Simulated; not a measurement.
# Co4Sn4Nb4, PBE: a self-consistent calculation at fixed positions

Program: an electronic-structure code (development build), plane waves with its own PAW datasets. The cell is a crystal's, with a point defect. It was generated, and needn't be a real material.

## Input

Lengths are in Å, energies in eV and positions fractional. Keys for the starting density, mixing and convergence are left out.

```yaml
crystal:
  lattice:
    - [-2.999047, 2.92962, 5.900473]
    - [3.005039, -2.995648, 5.936484]
    - [2.975156, 2.935747, -0.015009]
  atoms:
    - { symbol: Co, position: [0.258366, 0.251116, 0.003063] }
    - { symbol: Co, position: [0.2582, 0.748518, 0.497526] }
    - { symbol: Sn, position: [0.744059, 0.268819, 0.501329] }
    - { symbol: Co, position: [0.771606, 0.748585, 0.994071] }
    - { symbol: Nb, position: [0.004605, 0.009837, 0.987889] }
    - { symbol: Nb, position: [0.987671, 0.48577, 0.459485] }
    - { symbol: Nb, position: [0.487999, 0.010493, 0.531373] }
    - { symbol: Nb, position: [0.48996, 0.514519, 0.020224] }
    - { symbol: Sn, position: [0.12673, 0.12997, 0.505766] }
    - { symbol: Co, position: [0.127123, 0.622438, 0.997085] }
    - { symbol: Sn, position: [0.609501, 0.120793, 0.005725] }
    - { symbol: Sn, position: [0.619421, 0.61083, 0.494576] }
kpoints:
  mp_grid: { grid: [3, 3, 4], shift: [0.0, 0.0, 0.5] }
magnetization:
  spin_polarized: false
scf:
  occupations: { method: fermi_dirac }
  lower_state_search: "off"
hamiltonian:
  pseudopotentials: { kind: paw }
  xc: pbe
basis:
  ecutwfc: 420
```

## Result

- Free energy: -62795.8394 eV per cell, -5232.9866 eV per atom (its zero depends on the PAW datasets)
- Energy extrapolated to zero smearing: -62795.5382 eV per cell
- Valence electrons: 176
- k-points at the start of the run: 18
- Spin: not polarised

Electrons near each atom are the smooth valence density's integral over a sphere (radii in Å: Co 1.39, Sn 1.40, Nb 1.40). The spheres may overlap, only waves up to 11 Å⁻¹ are summed, and the values aren't ionic charges.

| Atom | Electrons |
|---|---|
| Co 1 | 16.88 |
| Co 2 | 16.66 |
| Sn 3 | 12.93 |
| Co 4 | 16.63 |
| Nb 5 | 11.49 |
| Nb 6 | 11.50 |
| Nb 7 | 11.67 |
| Nb 8 | 11.66 |
| Sn 9 | 13.24 |
| Co 10 | 16.88 |
| Sn 11 | 13.11 |
| Sn 12 | 13.25 |

Long-wave Fourier components of the smooth valence density, as the integral over the cell of the density times exp(-iG·r), in electrons:

| h k l | d, Å | Re | Im |
|---|---|---|---|
| 0 1 0 | 6.897 | -5.33 | 3.83 |
| 1 0 0 | 6.841 | 1.24 | -8.82 |
| 1 1 0 | 5.918 | -4.17 | 1.86 |
| 1 -1 0 | 4.217 | 0.08 | -3.62 |
| 0 0 1 | 4.179 | 8.71 | -0.93 |
| 1 0 -1 | 3.591 | 4.90 | 0.86 |
| 1 2 0 | 3.586 | -8.42 | 6.36 |
| 0 1 1 | 3.585 | -1.67 | 6.28 |
| 0 1 -1 | 3.564 | -0.96 | -4.40 |
| 2 1 0 | 3.562 | 0.54 | -3.43 |
| 1 0 1 | 3.543 | 4.94 | -1.06 |
| 0 2 0 | 3.449 | -16.3 | -40.8 |
| 1 1 -1 | 3.426 | -20.4 | 45.0 |
| 2 0 0 | 3.421 | -16.0 | -31.6 |

This state isn't known to be the ground state. Spin polarisation was switched off, and a magnetic state may lie much lower.
